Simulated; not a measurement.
# Hg2Bi4S8, a composed functional: a self-consistent calculation at fixed positions

Program: an electronic-structure code (development build), plane waves with its own PAW datasets. The cell is disordered. It was generated, and needn't be a real material.

## Input

Lengths are in Å, energies in eV and positions fractional. Keys for the starting density, mixing and convergence are left out.

```yaml
crystal:
  lattice:
    - [5.721239, 0.13724, -0.716616]
    - [-1.140956, 7.953225, 0.371507]
    - [-1.217453, 0.770574, 7.695267]
  atoms:
    - { symbol: Hg, position: [0.646418, 0.720397, 0.371576] }
    - { symbol: Hg, position: [0.891805, 0.387912, 0.463286] }
    - { symbol: Bi, position: [0.309969, 0.652651, 0.639548] }
    - { symbol: Bi, position: [0.0392, 0.009406, 0.522208] }
    - { symbol: Bi, position: [0.236184, 0.258371, 0.836689] }
    - { symbol: Bi, position: [0.190574, 0.510926, 0.113147] }
    - { symbol: S, position: [0.861829, 0.672015, 0.75308] }
    - { symbol: S, position: [0.406718, 0.347721, 0.503724] }
    - { symbol: S, position: [0.693827, 0.345377, 0.096686] }
    - { symbol: S, position: [0.918014, 0.952758, 0.911692] }
    - { symbol: S, position: [0.647498, 0.680139, 0.015248] }
    - { symbol: S, position: [0.567535, 0.998871, 0.605503] }
    - { symbol: S, position: [0.145124, 0.825511, 0.248611] }
    - { symbol: S, position: [0.302487, 0.152099, 0.241654] }
kpoints:
  mp_grid: { grid: [3, 3, 3], shift: [0.5, 0.5, 0.5] }
magnetization:
  spin_polarized: false
scf:
  occupations: { method: fermi_dirac, width: 0.1007 }
  lower_state_search: "off"
hamiltonian:
  pseudopotentials: { kind: paw }
  xc: { exchange: rpw86, correlation: lda }
basis:
  ecutwfc: 420
```

## Result

- Free energy: -85757.9273 eV per cell, -6125.5662 eV per atom (its zero depends on the PAW datasets)
- Energy extrapolated to zero smearing: -85757.7698 eV per cell
- Valence electrons: 148
- k-points at the start of the run: 14
- Spin: not polarised

Electrons near each atom are the smooth valence density's integral over a sphere (radii in Å: Hg 1.40, Bi 1.40, S 1.32). The spheres may overlap, only waves up to 11 Å⁻¹ are summed, and the values aren't ionic charges.

| Atom | Electrons |
|---|---|
| Hg 1 | 18.56 |
| Hg 2 | 18.57 |
| Bi 3 | 12.68 |
| Bi 4 | 12.67 |
| Bi 5 | 12.72 |
| Bi 6 | 12.63 |
| S 7 | 5.19 |
| S 8 | 5.20 |
| S 9 | 5.13 |
| S 10 | 5.05 |
| S 11 | 5.11 |
| S 12 | 5.16 |
| S 13 | 5.17 |
| S 14 | 5.12 |

Long-wave Fourier components of the smooth valence density, as its integral over the cell times exp(-iG·r), in electrons:

| h k l | d, Å | Re | Im |
|---|---|---|---|
| 0 1 0 | 7.907 | -20.7 | 6.60 |
| 0 0 1 | 7.458 | -30.1 | -5.42 |
| 0 1 1 | 5.840 | 3.51 | 2.66 |
| 1 0 0 | 5.528 | 11.3 | -7.33 |
| 1 0 -1 | 5.122 | -16.6 | -17.0 |
| 0 1 -1 | 5.088 | -9.41 | -14.3 |
| 1 -1 0 | 4.716 | 17.5 | 13.6 |
| 1 -1 -1 | 4.677 | 8.85 | -6.56 |
| 1 1 0 | 4.366 | -9.52 | -13.6 |
| 1 1 -1 | 3.999 | 3.28 | 20.3 |
| 1 0 1 | 3.975 | 8.01 | -10.5 |
| 0 2 0 | 3.953 | -8.87 | 1.22 |
| 0 0 2 | 3.729 | 16.9 | 3.22 |
| 0 2 1 | 3.710 | 7.22 | -6.09 |

This state isn't known to be the ground state.
